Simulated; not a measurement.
# C, a composed functional: a self-consistent calculation at fixed positions

Program: an electronic-structure code (development build), plane waves with its own PAW datasets. The system is an isolated atom, molecule or cluster in a periodic box.

## Input

Lengths are in Å, energies in eV and positions fractional. Keys for the starting density, mixing and convergence are left out.

```yaml
crystal:
  lattice:
    - [9.853167, 0.0, 0.0]
    - [0.0, 9.853167, 0.0]
    - [0.0, 0.0, 9.853167]
  atoms:
    - { symbol: C, position: [0.5, 0.5, 0.5], spin: 1.0 }
kpoints:
  mp_grid: { grid: [1, 1, 1], shift: [0.0, 0.0, 0.0] }
magnetization:
  spin_polarized: true
scf:
  occupations: { method: fermi_dirac, width: 0.0147 }
hamiltonian:
  pseudopotentials: { kind: paw }
  xc: { exchange: { rpbe: 0.71, slater: 0.29 }, correlation: pbesol }
basis:
  ecutwfc: 420
total_charge: 1
```

## Result

- Free energy: -231.4663 eV per cell, -231.4663 eV per atom (its zero depends on the PAW datasets)
- Energy extrapolated to zero smearing: -231.4663 eV per cell
- Valence electrons: 3
- k-points at the start of the run: 1 (the crystal's symmetry wasn't imposed)
- Spin: collinear
- Total spin moment of the cell: about 1.0 μB

Electrons near each atom are the smooth valence density's integral over a sphere (radii in Å: C 1.06). The spheres may overlap, only waves up to 11 Å⁻¹ are summed, and the values aren't ionic charges. The spin moments are the program's own, from other spheres that don't overlap.

| Atom | Electrons | Spin moment, μB |
|---|---|---|
| C 1 | 2.42 | 1.00 |

Long-wave Fourier components of the smooth valence density, as its integral over the cell times exp(-iG·r), in electrons:

| h k l | d, Å | Re | Im |
|---|---|---|---|
| 0 0 1 | 9.853 | -2.86 | 0.00 |
| 0 1 0 | 9.853 | -2.85 | 0.00 |
| 1 0 0 | 9.853 | -2.86 | 0.00 |
| 0 1 1 | 6.967 | 2.68 | 0.00 |
| 0 1 -1 | 6.967 | 2.75 | 0.00 |
| 1 0 1 | 6.967 | 2.75 | 0.00 |
| 1 0 -1 | 6.967 | 2.69 | 0.00 |
| 1 1 0 | 6.967 | 2.75 | 0.00 |
| 1 -1 0 | 6.967 | 2.68 | 0.00 |
| 1 1 1 | 5.689 | -2.62 | 0.00 |
| 1 1 -1 | 5.689 | -2.63 | 0.00 |
| 1 -1 1 | 5.689 | -2.62 | 0.00 |
| 1 -1 -1 | 5.689 | -2.49 | 0.00 |
| 0 0 2 | 4.927 | 2.47 | 0.00 |

This state isn't known to be the ground state.
